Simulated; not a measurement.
# Ta3Ge6, a composed functional: a self-consistent calculation at fixed positions

Program: an electronic-structure code (development build), plane waves with its own PAW datasets. The cell is strained, with displaced atoms. It was generated, and needn't be a real material.

## Input

Lengths are in Å, energies in eV and positions fractional. Keys for the starting density, mixing and convergence are left out.

```yaml
crystal:
  lattice:
    - [2.486929, 4.261918, -0.074236]
    - [-2.412023, 4.218671, -0.192914]
    - [0.183117, -0.237985, 7.52179]
  atoms:
    - { symbol: Ta, position: [0.487703, 0.50793, 0.486867] }
    - { symbol: Ta, position: [0.501001, 0.994058, 0.8386] }
    - { symbol: Ta, position: [0.004857, 0.50177, 0.166409] }
    - { symbol: Ge, position: [0.1732, 0.158482, 0.500767] }
    - { symbol: Ge, position: [0.831067, 0.339172, 0.824451] }
    - { symbol: Ge, position: [0.671511, 0.154127, 0.175627] }
    - { symbol: Ge, position: [0.836109, 0.841073, 0.500614] }
    - { symbol: Ge, position: [0.164255, 0.68101, 0.829622] }
    - { symbol: Ge, position: [0.334468, 0.85152, 0.169057] }
kpoints:
  mp_grid: { grid: [4, 4, 3], shift: [0.0, 0.5, 0.0] }
magnetization:
  spin_polarized: false
scf:
  occupations: { method: fermi_dirac, width: 0.0118 }
  lower_state_search: "off"
hamiltonian:
  pseudopotentials: { kind: paw }
  xc: { exchange: { rpbe: 0.3, b88: 0.7 }, correlation: lda }
basis:
  ecutwfc: 420
```

## Result

- Free energy: -56173.4853 eV per cell, -6241.4984 eV per atom (its zero depends on the PAW datasets)
- Energy extrapolated to zero smearing: -56173.4838 eV per cell
- Valence electrons: 123
- k-points at the start of the run: 24
- Spin: not polarised

Electrons near each atom are the smooth valence density's integral over a sphere (radii in Å: Ta 1.40, Ge 1.40). The spheres may overlap, only waves up to 11 Å⁻¹ are summed, and the values aren't ionic charges.

| Atom | Electrons |
|---|---|
| Ta 1 | 11.12 |
| Ta 2 | 11.06 |
| Ta 3 | 11.08 |
| Ge 4 | 13.04 |
| Ge 5 | 13.05 |
| Ge 6 | 13.13 |
| Ge 7 | 13.06 |
| Ge 8 | 13.02 |
| Ge 9 | 13.09 |

Long-wave Fourier components of the smooth valence density, as its integral over the cell times exp(-iG·r), in electrons:

| h k l | d, Å | Re | Im |
|---|---|---|---|
| 0 0 1 | 7.504 | -1.32 | -0.98 |
| 1 0 0 | 4.274 | 2.38 | -0.88 |
| 1 1 0 | 4.233 | 1.97 | -0.28 |
| 0 1 0 | 4.201 | 5.76 | 1.36 |
| 1 1 -1 | 3.792 | 1.85 | -2.26 |
| 0 1 -1 | 3.787 | -1.22 | 5.96 |
| 0 0 2 | 3.752 | -2.34 | 1.36 |
| 1 0 1 | 3.732 | -2.84 | 6.03 |
| 1 0 -1 | 3.696 | -2.41 | -5.25 |
| 1 1 1 | 3.590 | 4.35 | 0.29 |
| 0 1 1 | 3.555 | -3.30 | -5.12 |
| 0 1 -2 | 2.907 | 4.24 | 7.51 |
| 1 1 -2 | 2.901 | -6.65 | -1.80 |
| 1 0 2 | 2.835 | 2.42 | 1.54 |

This state isn't known to be the ground state.
